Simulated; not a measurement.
# H2Y2C, a composed functional: a self-consistent calculation at fixed positions

Program: an electronic-structure code (development build), plane waves with its own PAW datasets. The cell is disordered. It was generated, and needn't be a real material.

## Input

Lengths are in Å, energies in eV and positions fractional. Keys for the starting density, mixing and convergence are left out.

```yaml
crystal:
  lattice:
    - [4.516336, 0.407403, -0.338572]
    - [-0.053165, 4.063872, -0.688263]
    - [-0.304167, -0.241297, 3.976738]
  atoms:
    - { symbol: H, position: [0.335954, 0.649112, 0.130887] }
    - { symbol: H, position: [0.713152, 0.265465, 0.84541] }
    - { symbol: "Y", position: [0.780541, 0.806628, 0.06202] }
    - { symbol: "Y", position: [0.21103, 0.228899, 0.685756] }
    - { symbol: C, position: [0.522239, 0.584295, 0.465222] }
kpoints:
  mp_grid: { grid: [4, 5, 5], shift: [0.5, 0.5, 0.5] }
magnetization:
  spin_polarized: false
scf:
  occupations: { method: fermi_dirac }
  lower_state_search: "off"
hamiltonian:
  pseudopotentials: { kind: paw }
  xc: { exchange: rpbe, correlation: lda }
basis:
  ecutwfc: 420
```

## Result

- Free energy: -8087.5612 eV per cell, -1617.5122 eV per atom (its zero depends on the PAW datasets)
- Energy extrapolated to zero smearing: -8087.5022 eV per cell
- Valence electrons: 28
- k-points at the start of the run: 50
- Spin: not polarised

Electrons near each atom are the smooth valence density's integral over a sphere (radii in Å: H 0.66, Y 1.40, C 1.06). The spheres may overlap, only waves up to 11 Å⁻¹ are summed, and the values aren't ionic charges.

| Atom | Electrons |
|---|---|
| H 1 | 0.67 |
| H 2 | 0.71 |
| Y 3 | 9.01 |
| Y 4 | 8.95 |
| C 5 | 3.52 |

Long-wave Fourier components of the smooth valence density, as its integral over the cell times exp(-iG·r), in electrons:

| h k l | d, Å | Re | Im |
|---|---|---|---|
| 1 0 0 | 4.485 | -0.68 | 0.70 |
| 0 1 0 | 4.011 | 0.07 | 0.96 |
| 0 0 1 | 3.855 | 1.72 | 3.11 |
| 1 0 -1 | 3.149 | -3.41 | 5.40 |
| 0 1 -1 | 3.136 | -4.89 | 4.95 |
| 1 1 0 | 3.075 | -6.31 | -0.58 |
| 1 -1 0 | 2.911 | 11.3 | 2.70 |
| 1 1 -1 | 2.783 | -4.99 | 7.12 |
| 1 0 1 | 2.741 | 7.40 | 7.04 |
| 0 1 1 | 2.522 | 8.94 | 4.85 |
| 1 -1 1 | 2.400 | 0.34 | 1.44 |
| 1 -1 -1 | 2.254 | -0.38 | -1.21 |
| 2 0 0 | 2.243 | -5.85 | -0.60 |
| 1 1 1 | 2.147 | -0.11 | 1.17 |

This state isn't known to be the ground state.
